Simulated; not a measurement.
# Ni2P2, PBE: a self-consistent calculation at fixed positions

Program: an electronic-structure code (development build), plane waves with its own PAW datasets. The cell is a known structure type with other elements put in, at an estimated volume. It was generated, and needn't be a real material.

## Input

Lengths are in Å, energies in eV and positions fractional. Keys for the starting density, mixing and convergence are left out.

```yaml
crystal:
  lattice:
    - [2.49399335, 2.49399335, 0.0]
    - [-2.49399335, 2.49399335, 0.0]
    - [0.0, 0.0, 4.98798669]
  atoms:
    - { symbol: Ni, position: [0.0, 0.0, 0.0], spin: 3.0 }
    - { symbol: Ni, position: [0.5, 0.5, 0.5], spin: 3.0 }
    - { symbol: P, position: [0.0, 0.0, 0.5] }
    - { symbol: P, position: [0.5, 0.5, 0.0] }
kpoints:
  mp_grid: { grid: [5, 5, 4], shift: [0.0, 0.0, 0.5] }
magnetization:
  spin_polarized: true
scf:
  occupations: { method: fermi_dirac, width: 0.0333 }
hamiltonian:
  pseudopotentials: { kind: paw }
  xc: pbe
basis:
  ecutwfc: 420
```

## Result

- Free energy: -13190.5696 eV per cell, -3297.6424 eV per atom (its zero depends on the PAW datasets)
- Energy extrapolated to zero smearing: -13190.5622 eV per cell
- Valence electrons: 46
- k-points at the start of the run: 12
- Spin: collinear, with every site's spin moment under 0.01 μB

Electrons near each atom are the smooth valence density's integral over a sphere (radii in Å: Ni 1.38, P 1.39). The spheres may overlap, only waves up to 11 Å⁻¹ are summed, and the values aren't ionic charges.

| Atom | Electrons |
|---|---|
| Ni 1 | 17.58 |
| Ni 2 | 17.58 |
| P 3 | 4.38 |
| P 4 | 4.38 |

Long-wave Fourier components of the smooth valence density, as the integral over the cell of the density times exp(-iG·r), in electrons:

| h k l | d, Å | Re | Im |
|---|---|---|---|
| 0 1 1 | 2.880 | 23.5 | 0.00 |
| 0 1 -1 | 2.880 | 23.5 | 0.00 |
| 1 0 1 | 2.880 | 23.5 | 0.00 |
| 1 0 -1 | 2.880 | 23.5 | 0.00 |
| 1 1 0 | 2.494 | 26.5 | 0.00 |
| 1 -1 0 | 2.494 | 26.5 | 0.00 |
| 0 0 2 | 2.494 | 26.4 | 0.00 |
| 0 2 0 | 1.764 | 18.8 | 0.00 |
| 2 0 0 | 1.764 | 18.8 | 0.00 |
| 1 1 2 | 1.764 | 18.8 | 0.00 |
| 1 1 -2 | 1.764 | 18.8 | 0.00 |
| 1 -1 2 | 1.764 | 18.8 | 0.00 |
| 1 -1 -2 | 1.764 | 18.8 | 0.00 |
| 1 2 1 | 1.504 | 16.1 | 0.00 |

This state isn't known to be the ground state.
